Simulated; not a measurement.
# Na4Fe3O8Cl, a composed functional: a self-consistent calculation at fixed positions

Program: an electronic-structure code (development build), plane waves with its own PAW datasets. The cell is a known structure type with other elements put in, then strained and with its atoms displaced. It was generated, and needn't be a real material.

## Input

Lengths are in Å, energies in eV and positions fractional. Keys for the starting density, mixing and convergence are left out.

```yaml
crystal:
  lattice:
    - [3.733693, 0.049042, 0.020925]
    - [0.049042, 3.696791, -0.003699]
    - [0.081726, -0.014448, 13.703601]
  atoms:
    - { symbol: Na, position: [0.005044, 0.981032, 0.993662] }
    - { symbol: Na, position: [0.996501, 0.988625, 0.245299] }
    - { symbol: Na, position: [0.951444, 0.979279, 0.50506] }
    - { symbol: Na, position: [0.026488, 0.03306, 0.746843] }
    - { symbol: Fe, position: [0.478659, 0.448529, 0.362242] }
    - { symbol: Fe, position: [0.497945, 0.487228, 0.623182] }
    - { symbol: Fe, position: [0.498341, 0.492582, 0.867854] }
    - { symbol: O, position: [0.49738, 0.004044, 0.344832] }
    - { symbol: O, position: [0.022902, 0.465581, 0.33597] }
    - { symbol: O, position: [0.515722, 0.439164, 0.483353] }
    - { symbol: O, position: [0.483541, 0.985825, 0.615118] }
    - { symbol: O, position: [0.982229, 0.483189, 0.591587] }
    - { symbol: O, position: [0.482814, 0.511786, 0.758382] }
    - { symbol: O, position: [0.510191, 0.010812, 0.913953] }
    - { symbol: O, position: [0.024261, 0.484638, 0.91272] }
    - { symbol: Cl, position: [0.523656, 0.526755, 0.123967] }
kpoints:
  mp_grid: { grid: [5, 5, 2], shift: [0.5, 0.5, 0.5] }
magnetization:
  spin_polarized: false
scf:
  occupations: { method: fermi_dirac }
  lower_state_search: "off"
hamiltonian:
  pseudopotentials: { kind: paw }
  xc: { exchange: slater, correlation: lyp }
basis:
  ecutwfc: 420
```

## Result

- Free energy: -24413.5130 eV per cell, -1525.8446 eV per atom (its zero depends on the PAW datasets)
- Energy extrapolated to zero smearing: -24413.2286 eV per cell
- Valence electrons: 139
- k-points at the start of the run: 25
- Spin: not polarised

Electrons near each atom are the smooth valence density's integral over a sphere (radii in Å: Na 1.40, Fe 1.40, O 0.95, Cl 1.28). The spheres may overlap, only waves up to 11 Å⁻¹ are summed, and the values aren't ionic charges.

| Atom | Electrons |
|---|---|
| Na 1 | 8.74 |
| Na 2 | 8.54 |
| Na 3 | 8.60 |
| Na 4 | 8.33 |
| Fe 5 | 17.79 |
| Fe 6 | 17.19 |
| Fe 7 | 17.72 |
| O 8 | 5.66 |
| O 9 | 5.61 |
| O 10 | 5.64 |
| O 11 | 5.61 |
| O 12 | 5.58 |
| O 13 | 5.91 |
| O 14 | 5.54 |
| O 15 | 5.54 |
| Cl 16 | 6.10 |

Long-wave Fourier components of the smooth valence density, as its integral over the cell times exp(-iG·r), in electrons:

| h k l | d, Å | Re | Im |
|---|---|---|---|
| 0 0 1 | 13.703 | -17.1 | 15.0 |
| 0 0 2 | 6.851 | 0.30 | 18.9 |
| 0 0 3 | 4.568 | 13.8 | 21.0 |
| 1 0 0 | 3.732 | -23.0 | -1.62 |
| 0 1 0 | 3.696 | -21.7 | -7.49 |
| 1 0 1 | 3.612 | 10.9 | -11.3 |
| 1 0 -1 | 3.591 | 9.12 | 8.59 |
| 0 1 -1 | 3.570 | 9.98 | 14.2 |
| 0 1 1 | 3.566 | 8.88 | -3.90 |
| 0 0 4 | 3.426 | -22.1 | -8.16 |
| 1 0 2 | 3.294 | 6.54 | -4.95 |
| 1 0 -2 | 3.262 | 0.09 | 13.7 |
| 0 1 -2 | 3.256 | -3.67 | 10.3 |
| 0 1 2 | 3.250 | 8.04 | -7.76 |

This state isn't known to be the ground state.
